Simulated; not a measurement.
# Sc3NIn, BLYP: a self-consistent calculation at fixed positions

Program: an electronic-structure code (development build), plane waves with its own PAW datasets. The cell is a crystal's, with a point defect. It was generated, and needn't be a real material.

## Input

Lengths are in Å, energies in eV and positions fractional. Keys for the starting density, mixing and convergence are left out.

```yaml
crystal:
  lattice:
    - [4.317916, -0.140037, 0.08474]
    - [-0.140037, 4.152494, 0.193607]
    - [0.08474, 0.193607, 4.561259]
  atoms:
    - { symbol: Sc, position: [0.974323, 0.962811, 0.025517] }
    - { symbol: "N", position: [0.505119, 0.422449, 0.548681] }
    - { symbol: In, position: [0.420179, 0.494737, 0.024166] }
    - { symbol: Sc, position: [0.035342, 0.510563, 0.495981] }
    - { symbol: Sc, position: [0.545619, 0.975691, 0.437188] }
kpoints:
  mp_grid: { grid: [4, 4, 4], shift: [0.5, 0.0, 0.0] }
magnetization:
  spin_polarized: false
scf:
  occupations: { method: fermi_dirac }
  lower_state_search: "off"
hamiltonian:
  pseudopotentials: { kind: paw }
  xc: blyp
basis:
  ecutwfc: 420
```

## Result

- Free energy: -12424.4802 eV per cell, -2484.8960 eV per atom (its zero depends on the PAW datasets)
- Energy extrapolated to zero smearing: -12424.3897 eV per cell
- Valence electrons: 51
- k-points at the start of the run: 32
- Spin: not polarised

Electrons near each atom are the smooth valence density's integral over a sphere (radii in Å: Sc 1.40, N 1.02, In 1.40). The spheres may overlap, only waves up to 11 Å⁻¹ are summed, and the values aren't ionic charges.

| Atom | Electrons |
|---|---|
| Sc 1 | 9.82 |
| N 2 | 4.97 |
| In 3 | 11.90 |
| Sc 4 | 10.00 |
| Sc 5 | 10.12 |

Long-wave Fourier components of the smooth valence density, as its integral over the cell times exp(-iG·r), in electrons:

| h k l | d, Å | Re | Im |
|---|---|---|---|
| 0 0 1 | 4.544 | -2.05 | -5.14 |
| 1 0 0 | 4.308 | -4.56 | -2.80 |
| 0 1 0 | 4.133 | -5.46 | 1.34 |
| 0 1 1 | 3.206 | 3.27 | -1.64 |
| 1 0 1 | 3.195 | 2.66 | -1.95 |
| 1 -1 0 | 3.090 | 4.14 | 5.05 |
| 1 0 -1 | 3.062 | 2.15 | -4.20 |
| 0 1 -1 | 2.928 | 0.95 | 4.47 |
| 1 1 0 | 2.885 | 2.98 | 10.2 |
| 1 -1 -1 | 2.601 | 17.1 | -0.16 |
| 1 1 1 | 2.544 | 18.8 | 3.17 |
| 1 -1 1 | 2.512 | 20.0 | 2.00 |
| 1 1 -1 | 2.340 | 15.8 | 0.34 |
| 0 0 2 | 2.272 | 20.6 | -1.14 |

This state isn't known to be the ground state.
